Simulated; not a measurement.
# C2H8O2N4, r2SCAN: a self-consistent calculation at fixed positions

Program: an electronic-structure code (development build), plane waves with its own PAW datasets. The cell is a crystal's, with a point defect. It was generated, and needn't be a real material.

## Input

Lengths are in Å, energies in eV and positions fractional. Keys for the starting density, mixing and convergence are left out.

```yaml
crystal:
  lattice:
    - [5.812194, 0.003899, 0.039165]
    - [0.003899, 5.75158, -0.013338]
    - [0.032902, -0.011205, 4.827728]
  atoms:
    - { symbol: C, position: [0.003931, 0.509096, 0.325487] }
    - { symbol: H, position: [0.481302, 0.996316, 0.679793] }
    - { symbol: O, position: [0.979098, 0.50623, 0.598951] }
    - { symbol: O, position: [0.51212, 0.016629, 0.397026] }
    - { symbol: "N", position: [0.128812, 0.639018, 0.170107] }
    - { symbol: "N", position: [0.649797, 0.869588, 0.832785] }
    - { symbol: "N", position: [0.850154, 0.347976, 0.157301] }
    - { symbol: "N", position: [0.346625, 0.135261, 0.827482] }
    - { symbol: H, position: [0.264851, 0.76229, 0.296122] }
    - { symbol: H, position: [0.766607, 0.735141, 0.698594] }
    - { symbol: C, position: [0.736918, 0.22528, 0.285488] }
    - { symbol: H, position: [0.243197, 0.247998, 0.717572] }
    - { symbol: H, position: [0.138035, 0.655377, 0.954605] }
    - { symbol: H, position: [0.636757, 0.836621, 0.035395] }
    - { symbol: H, position: [0.862121, 0.353814, 0.965398] }
    - { symbol: H, position: [0.365366, 0.143613, 0.030636] }
kpoints:
  mp_grid: { grid: [3, 3, 4], shift: [0.5, 0.0, 0.0] }
magnetization:
  spin_polarized: false
scf:
  occupations: { method: fermi_dirac }
  lower_state_search: "off"
hamiltonian:
  pseudopotentials: { kind: paw }
  xc: r2scan
basis:
  ecutwfc: 500
```

## Result

- Free energy: -3294.3218 eV per cell, -205.8951 eV per atom (its zero depends on the PAW datasets)
- Energy extrapolated to zero smearing: -3294.1842 eV per cell
- Valence electrons: 48
- k-points at the start of the run: 19
- Spin: not polarised

Electrons near each atom are the smooth valence density's integral over a sphere (radii in Å: C 1.06, H 0.66, O 0.95, N 1.02). The spheres may overlap, only waves up to 11 Å⁻¹ are summed, and the values aren't ionic charges.

| Atom | Electrons |
|---|---|
| C 1 | 5.12 |
| H 2 | 0.68 |
| O 3 | 5.84 |
| O 4 | 5.40 |
| N 5 | 5.50 |
| N 6 | 5.00 |
| N 7 | 5.98 |
| N 8 | 5.21 |
| H 9 | 0.62 |
| H 10 | 0.69 |
| C 11 | 4.47 |
| H 12 | 0.92 |
| H 13 | 0.86 |
| H 14 | 1.00 |
| H 15 | 1.10 |
| H 16 | 1.01 |

Long-wave Fourier components of the smooth valence density, as its integral over the cell times exp(-iG·r), in electrons:

| h k l | d, Å | Re | Im |
|---|---|---|---|
| 1 0 0 | 5.812 | 2.44 | 3.84 |
| 0 1 0 | 5.752 | -1.06 | -2.87 |
| 0 0 1 | 4.827 | -0.11 | -3.62 |
| 1 1 0 | 4.091 | -19.1 | 1.36 |
| 1 -1 0 | 4.085 | -22.8 | -1.31 |
| 1 0 1 | 3.738 | 1.34 | -5.50 |
| 0 1 -1 | 3.706 | 3.14 | -4.44 |
| 0 1 1 | 3.689 | -0.89 | 5.28 |
| 1 0 -1 | 3.689 | -2.71 | 3.55 |
| 1 -1 1 | 3.138 | 5.85 | 13.1 |
| 1 1 1 | 3.131 | 6.24 | -10.1 |
| 1 1 -1 | 3.111 | 2.87 | 8.65 |
| 1 -1 -1 | 3.099 | 4.73 | -11.5 |
| 2 0 0 | 2.906 | 3.62 | 0.10 |

This state isn't known to be the ground state.
